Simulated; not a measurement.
# CdO2, r2SCAN: a self-consistent calculation at fixed positions

Program: an electronic-structure code (development build), plane waves with its own PAW datasets. The system is an isolated atom, molecule or cluster in a periodic box.

## Input

Lengths are in Å, energies in eV and positions fractional. Keys for the starting density, mixing and convergence are left out.

```yaml
crystal:
  lattice:
    - [14.27556, 0.0, 0.0]
    - [0.0, 14.27556, 0.0]
    - [0.0, 0.0, 14.27556]
  atoms:
    - { symbol: Cd, position: [0.5, 0.5, 0.5] }
    - { symbol: O, position: [0.608671671, 0.5, 0.575388855] }
    - { symbol: O, position: [0.391328329, 0.5, 0.575388855] }
kpoints:
  mp_grid: { grid: [1, 1, 1], shift: [0.0, 0.0, 0.0] }
magnetization:
  spin_polarized: false
scf:
  occupations: { method: fermi_dirac }
  lower_state_search: "off"
hamiltonian:
  pseudopotentials: { kind: paw }
  xc: r2scan
basis:
  ecutwfc: 500
```

## Result

- Free energy: -9395.2542 eV per cell, -3131.7514 eV per atom (its zero depends on the PAW datasets)
- Energy extrapolated to zero smearing: -9395.1378 eV per cell
- Valence electrons: 32
- k-points at the start of the run: 1
- Spin: not polarised

Electrons near each atom are the smooth valence density's integral over a sphere (radii in Å: Cd 1.40, O 0.95). The spheres may overlap, only waves up to 11 Å⁻¹ are summed, and the values aren't ionic charges.

| Atom | Electrons |
|---|---|
| Cd 1 | 19.09 |
| O 2 | 5.39 |
| O 3 | 5.39 |

Long-wave Fourier components of the smooth valence density, as its integral over the cell times exp(-iG·r), in electrons:

| h k l | d, Å | Re | Im |
|---|---|---|---|
| 0 0 1 | 14.276 | -30.1 | 5.75 |
| 0 1 0 | 14.276 | -31.4 | 0.00 |
| 1 0 0 | 14.276 | -28.6 | 0.00 |
| 0 1 1 | 10.094 | 29.5 | -5.64 |
| 0 1 -1 | 10.094 | 29.5 | 5.64 |
| 1 0 1 | 10.094 | 27.0 | -4.40 |
| 1 0 -1 | 10.094 | 27.0 | 4.40 |
| 1 1 0 | 10.094 | 28.1 | 0.00 |
| 1 -1 0 | 10.094 | 28.1 | 0.00 |
| 1 1 1 | 8.242 | -26.6 | 4.32 |
| 1 1 -1 | 8.242 | -26.6 | -4.32 |
| 1 -1 1 | 8.242 | -26.6 | 4.32 |
| 1 -1 -1 | 8.242 | -26.6 | -4.32 |
| 0 0 2 | 7.138 | 24.9 | -9.68 |

This state isn't known to be the ground state.
